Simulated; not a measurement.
# TiTe, r2SCAN: a self-consistent calculation at fixed positions

Program: an electronic-structure code (development build), plane waves with its own PAW datasets. The cell is a known structure type with other elements put in, at an estimated volume. It was generated, and needn't be a real material.

## Input

Lengths are in Å, energies in eV and positions fractional. Keys for the starting density, mixing and convergence are left out.

```yaml
crystal:
  lattice:
    - [0.0, 3.03199449, 3.03199449]
    - [3.03199449, 0.0, 3.03199449]
    - [3.03199449, 3.03199449, 0.0]
  atoms:
    - { symbol: Ti, position: [0.0, 0.0, 0.0], spin: 2.0 }
    - { symbol: Te, position: [0.5, 0.5, 0.5] }
kpoints:
  mp_grid: { grid: [5, 5, 5], shift: [0.0, 0.0, 0.0] }
magnetization:
  spin_polarized: true
scf:
  occupations: { method: fermi_dirac }
hamiltonian:
  pseudopotentials: { kind: paw }
  xc: r2scan
basis:
  ecutwfc: 500
```

## Result

- Free energy: -9500.2979 eV per cell, -4750.1490 eV per atom (its zero depends on the PAW datasets)
- Energy extrapolated to zero smearing: -9500.2876 eV per cell
- Valence electrons: 28
- k-points at the start of the run: 63 (the crystal's symmetry wasn't imposed)
- Spin: collinear
- Total spin moment of the cell: about 2.0 μB

Electrons near each atom are the smooth valence density's integral over a sphere (radii in Å: Ti 1.40, Te 1.40). The spheres may overlap, only waves up to 11 Å⁻¹ are summed, and the values aren't ionic charges. The spin moments are the program's own, from other spheres that don't overlap.

| Atom | Electrons | Spin moment, μB |
|---|---|---|
| Ti 1 | 10.52 | 1.72 |
| Te 2 | 14.23 | -0.03 |

Long-wave Fourier components of the smooth valence density, as its integral over the cell times exp(-iG·r), in electrons:

| h k l | d, Å | Re | Im |
|---|---|---|---|
| 0 0 1 | 3.501 | -2.56 | 0.00 |
| 0 1 0 | 3.501 | -2.54 | 0.00 |
| 1 0 0 | 3.501 | -2.56 | 0.00 |
| 1 1 1 | 3.501 | -2.56 | 0.00 |
| 0 1 1 | 3.032 | 16.8 | 0.00 |
| 1 0 1 | 3.032 | 16.8 | 0.00 |
| 1 1 0 | 3.032 | 16.8 | 0.00 |
| 0 1 -1 | 2.144 | 12.0 | 0.00 |
| 1 0 -1 | 2.144 | 11.8 | 0.00 |
| 1 1 2 | 2.144 | 11.8 | 0.00 |
| 1 -1 0 | 2.144 | 12.0 | 0.00 |
| 1 2 1 | 2.144 | 12.0 | 0.00 |
| 2 1 1 | 2.144 | 11.8 | 0.00 |
| 0 1 2 | 1.828 | -0.93 | 0.00 |

This state isn't known to be the ground state.
